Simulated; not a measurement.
# MoHg, PBE: a self-consistent calculation at fixed positions

Program: an electronic-structure code (development build), plane waves with its own PAW datasets. The cell is a known structure type with other elements put in, at an estimated volume. It was generated, and needn't be a real material.

## Input

Lengths are in Å, energies in eV and positions fractional. Keys for the starting density, mixing and convergence are left out.

```yaml
crystal:
  lattice:
    - [0.0, 2.578253, 2.578253]
    - [2.578253, 0.0, 2.578253]
    - [2.578253, 2.578253, 0.0]
  atoms:
    - { symbol: Mo, position: [0.0, 0.0, 0.0] }
    - { symbol: Hg, position: [0.5, 0.5, 0.5] }
kpoints:
  mp_grid: { grid: [6, 6, 6], shift: [0.0, 0.0, 0.0] }
magnetization:
  spin_polarized: false
scf:
  occupations: { method: fermi_dirac, width: 0.0519 }
  lower_state_search: "off"
hamiltonian:
  pseudopotentials: { kind: paw }
  xc: pbe
basis:
  ecutwfc: 420
```

## Result

- Free energy: -18765.7742 eV per cell, -9382.8871 eV per atom (its zero depends on the PAW datasets)
- Energy extrapolated to zero smearing: -18765.7613 eV per cell
- Valence electrons: 34
- k-points at the start of the run: 16
- Spin: not polarised

Electrons near each atom are the smooth valence density's integral over a sphere (radii in Å: Mo 1.40, Hg 1.40). The spheres may overlap, only waves up to 11 Å⁻¹ are summed, and the values aren't ionic charges.

| Atom | Electrons |
|---|---|
| Mo 1 | 12.81 |
| Hg 2 | 19.25 |

Long-wave Fourier components of the smooth valence density, as its integral over the cell times exp(-iG·r), in electrons:

| h k l | d, Å | Re | Im |
|---|---|---|---|
| 0 0 1 | 2.977 | -4.76 | 0.00 |
| 0 1 0 | 2.977 | -4.76 | 0.00 |
| 1 0 0 | 2.977 | -4.76 | 0.00 |
| 1 1 1 | 2.977 | -4.76 | 0.00 |
| 0 1 1 | 2.578 | 17.2 | 0.00 |
| 1 0 1 | 2.578 | 17.2 | 0.00 |
| 1 1 0 | 2.578 | 17.2 | 0.00 |
| 0 1 -1 | 1.823 | 10.2 | 0.00 |
| 1 0 -1 | 1.823 | 10.2 | 0.00 |
| 1 1 2 | 1.823 | 10.2 | 0.00 |
| 1 2 1 | 1.823 | 10.2 | 0.00 |
| 1 -1 0 | 1.823 | 10.2 | 0.00 |
| 2 1 1 | 1.823 | 10.2 | 0.00 |
| 0 1 2 | 1.555 | -2.18 | 0.00 |

This state isn't known to be the ground state.
